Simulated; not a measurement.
# ScInAg2, PBE: a self-consistent calculation at fixed positions

Program: an electronic-structure code (development build), plane waves with its own PAW datasets. The cell matches entry 1509650 of the Crystallography Open Database, at 0.980 times its volume per atom.

## Input

Lengths are in Å, energies in eV and positions fractional. Keys for the starting density, mixing and convergence are left out.

```yaml
crystal:
  lattice:
    - [0.0, 3.337304, 3.337304]
    - [3.337304, 0.0, 3.337304]
    - [3.337304, 3.337304, 0.0]
  atoms:
    - { symbol: Sc, position: [0.5, 0.5, 0.5] }
    - { symbol: In, position: [0.0, 0.0, 0.0] }
    - { symbol: Ag, position: [0.25, 0.25, 0.25] }
    - { symbol: Ag, position: [0.75, 0.75, 0.75] }
kpoints:
  mp_grid: { grid: [5, 5, 5], shift: [0.0, 0.0, 0.0] }
magnetization:
  spin_polarized: false
scf:
  occupations: { method: fermi_dirac }
  lower_state_search: "off"
hamiltonian:
  pseudopotentials: { kind: paw }
  xc: pbe
basis:
  ecutwfc: 420
```

## Result

- Free energy: -22915.9878 eV per cell, -5728.9970 eV per atom (its zero depends on the PAW datasets)
- Energy extrapolated to zero smearing: -22915.9629 eV per cell
- Valence electrons: 62
- k-points at the start of the run: 10
- Spin: not polarised

Electrons near each atom are the smooth valence density's integral over a sphere (radii in Å: Sc 1.40, In 1.40, Ag 1.40). The spheres may overlap, only waves up to 11 Å⁻¹ are summed, and the values aren't ionic charges.

| Atom | Electrons |
|---|---|
| Sc 1 | 9.54 |
| In 2 | 11.57 |
| Ag 3 | 18.20 |
| Ag 4 | 18.20 |

Long-wave Fourier components of the smooth valence density, as its integral over the cell times exp(-iG·r), in electrons:

| h k l | d, Å | Re | Im |
|---|---|---|---|
| 0 0 1 | 3.854 | 1.56 | 0.00 |
| 0 1 0 | 3.854 | 1.56 | 0.00 |
| 1 0 0 | 3.854 | 1.56 | 0.00 |
| 1 1 1 | 3.854 | 1.56 | 0.00 |
| 0 1 1 | 3.337 | -12.0 | 0.00 |
| 1 0 1 | 3.337 | -12.0 | 0.00 |
| 1 1 0 | 3.337 | -12.0 | 0.00 |
| 1 2 1 | 2.360 | 31.2 | 0.00 |
| 2 1 1 | 2.360 | 31.2 | 0.00 |
| 0 1 -1 | 2.360 | 31.2 | 0.00 |
| 1 0 -1 | 2.360 | 31.2 | 0.00 |
| 1 1 2 | 2.360 | 31.2 | 0.00 |
| 1 -1 0 | 2.360 | 31.2 | 0.00 |
| 0 1 2 | 2.013 | 0.63 | 0.00 |

This state isn't known to be the ground state.
